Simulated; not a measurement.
# La3Sb, PBE +U: a self-consistent calculation at fixed positions

Program: an electronic-structure code (development build), plane waves with its own PAW datasets. The cell is a known structure type with other elements put in, then strained and with its atoms displaced. It was generated, and needn't be a real material.

## Input

Lengths are in Å, energies in eV and positions fractional. Keys for the starting density, mixing and convergence are left out.

```yaml
crystal:
  lattice:
    - [0.00418, 4.185229, 4.179876]
    - [4.186354, -0.016851, 4.200907]
    - [4.163602, 4.183508, 0.005902]
  atoms:
    - { symbol: La, position: [0.488201, 0.478164, 0.624075] }
    - { symbol: La, position: [0.251518, 0.287843, 0.278644] }
    - { symbol: La, position: [0.805412, 0.713694, 0.791449] }
    - { symbol: Sb, position: [0.971106, 0.914867, 0.071097] }
kpoints:
  mp_grid: { grid: [4, 4, 4], shift: [0.0, 0.0, 0.0] }
magnetization:
  spin_polarized: false
scf:
  occupations: { method: fermi_dirac }
  lower_state_search: "off"
hamiltonian:
  pseudopotentials: { kind: paw }
  xc: pbe
  hubbard:
    projectors: all-electron-ortho-atomic
    sites: [{ species: La, l: f, u_eff: 1.0 }]
basis:
  ecutwfc: 420
```

## Result

- Free energy: -25235.4345 eV per cell, -6308.8586 eV per atom (its zero depends on the PAW datasets)
- Energy extrapolated to zero smearing: -25235.3388 eV per cell
- Valence electrons: 48
- k-points at the start of the run: 36
- Spin: not polarised

Electrons near each atom are the smooth valence density's integral over a sphere (radii in Å: La 1.40, Sb 1.40). The spheres may overlap, only waves up to 11 Å⁻¹ are summed, and the values aren't ionic charges.

| Atom | Electrons |
|---|---|
| La 1 | 8.31 |
| La 2 | 8.27 |
| La 3 | 8.25 |
| Sb 4 | 13.07 |

Eigenvalues of the Hubbard occupation matrices (for one spin):

- La 1 4f: 0.00 0.01 0.01 0.01 0.01 0.01 0.02
- La 2 4f: 0.01 0.01 0.01 0.01 0.01 0.01 0.01
- La 3 4f: 0.01 0.01 0.01 0.01 0.01 0.01 0.01

Long-wave Fourier components of the smooth valence density, as its integral over the cell times exp(-iG·r), in electrons:

| h k l | d, Å | Re | Im |
|---|---|---|---|
| 0 1 0 | 4.855 | -0.14 | 5.14 |
| 1 1 1 | 4.829 | 5.88 | 6.90 |
| 1 0 0 | 4.823 | 7.10 | 1.15 |
| 0 0 1 | 4.820 | 6.39 | -0.28 |
| 1 0 1 | 4.193 | 4.30 | -2.27 |
| 1 1 0 | 4.187 | 2.29 | 11.0 |
| 0 1 1 | 4.173 | 4.22 | -0.04 |
| 0 1 -1 | 2.968 | 14.5 | 12.0 |
| 1 2 1 | 2.965 | 16.4 | 1.66 |
| 1 -1 0 | 2.964 | 19.1 | -4.51 |
| 2 1 1 | 2.958 | 17.5 | -2.19 |
| 1 1 2 | 2.951 | 15.6 | -9.71 |
| 1 0 -1 | 2.946 | 17.1 | 8.30 |
| 1 -1 1 | 2.534 | 5.57 | -4.15 |

This state isn't known to be the ground state.
